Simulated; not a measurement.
# Na8Zn4Si4, a composed functional: a self-consistent calculation at fixed positions

Program: an electronic-structure code (development build), plane waves with its own PAW datasets. The cell is a known structure type with other elements put in, then strained and with its atoms displaced. It was generated, and needn't be a real material.

## Input

Lengths are in Å, energies in eV and positions fractional. Keys for the starting density, mixing and convergence are left out.

```yaml
crystal:
  lattice:
    - [4.639241, -0.052435, 0.023162]
    - [-2.365031, 4.050148, -0.018911]
    - [0.089701, -0.032781, 18.207454]
  atoms:
    - { symbol: Na, position: [0.327334, 0.671575, 0.041487] }
    - { symbol: Na, position: [0.661969, 0.32669, 0.954526] }
    - { symbol: Zn, position: [0.993364, 0.008509, 0.3842] }
    - { symbol: Zn, position: [0.991887, 0.985669, 0.616207] }
    - { symbol: Na, position: [0.319698, 0.649786, 0.543577] }
    - { symbol: Na, position: [0.671954, 0.338179, 0.45707] }
    - { symbol: Zn, position: [0.000394, 0.986349, 0.137797] }
    - { symbol: Zn, position: [0.99338, 0.999111, 0.867621] }
    - { symbol: Si, position: [0.319901, 0.655356, 0.873203] }
    - { symbol: Si, position: [0.676805, 0.345504, 0.124806] }
    - { symbol: Na, position: [0.340596, 0.671773, 0.70731] }
    - { symbol: Na, position: [0.665489, 0.32621, 0.291257] }
    - { symbol: Na, position: [0.331871, 0.6583, 0.208258] }
    - { symbol: Na, position: [0.651629, 0.343086, 0.788037] }
    - { symbol: Si, position: [0.317371, 0.650434, 0.376099] }
    - { symbol: Si, position: [0.656184, 0.334067, 0.623178] }
kpoints:
  mp_grid: { grid: [5, 5, 1], shift: [0.0, 0.0, 0.0] }
magnetization:
  spin_polarized: false
scf:
  occupations: { method: methfessel_paxton, width: 0.1115 }
  lower_state_search: "off"
hamiltonian:
  pseudopotentials: { kind: paw }
  xc: { exchange: r2scan, correlation: pbe }
basis:
  ecutwfc: 500
```

## Result

- Free energy: -27766.3552 eV per cell, -1735.3972 eV per atom (its zero depends on the PAW datasets)
- Energy extrapolated to zero smearing: -27766.3557 eV per cell
- Valence electrons: 136
- k-points at the start of the run: 13
- Spin: not polarised

Electrons near each atom are the smooth valence density's integral over a sphere (radii in Å: Na 1.40, Zn 1.40, Si 1.40). The spheres may overlap, only waves up to 11 Å⁻¹ are summed, and the values aren't ionic charges.

| Atom | Electrons |
|---|---|
| Na 1 | 8.31 |
| Na 2 | 8.33 |
| Zn 3 | 11.08 |
| Zn 4 | 11.08 |
| Na 5 | 8.34 |
| Na 6 | 8.33 |
| Zn 7 | 11.08 |
| Zn 8 | 11.08 |
| Si 9 | 3.16 |
| Si 10 | 3.15 |
| Na 11 | 8.32 |
| Na 12 | 8.31 |
| Na 13 | 8.33 |
| Na 14 | 8.33 |
| Si 15 | 3.16 |
| Si 16 | 3.17 |

Long-wave Fourier components of the smooth valence density, as its integral over the cell times exp(-iG·r), in electrons:

| h k l | d, Å | Re | Im |
|---|---|---|---|
| 0 0 1 | 18.207 | -2.34 | 0.05 |
| 0 0 2 | 9.103 | -0.78 | -0.08 |
| 0 0 3 | 6.069 | -5.20 | 1.06 |
| 0 0 4 | 4.552 | -19.2 | 2.08 |
| 1 -1 0 | 4.058 | 5.69 | -0.34 |
| 0 1 0 | 4.023 | 3.70 | 0.77 |
| 1 0 0 | 3.980 | 5.17 | 0.40 |
| 1 -1 1 | 3.970 | -1.19 | -0.02 |
| 1 -1 -1 | 3.952 | -2.49 | -1.93 |
| 0 1 -1 | 3.931 | 0.14 | 1.20 |
| 0 1 1 | 3.925 | -1.33 | 0.38 |
| 1 0 1 | 3.893 | -2.15 | -2.02 |
| 1 0 -1 | 3.882 | -1.99 | 0.74 |
| 1 -1 2 | 3.721 | 15.0 | 0.70 |

This state isn't known to be the ground state.
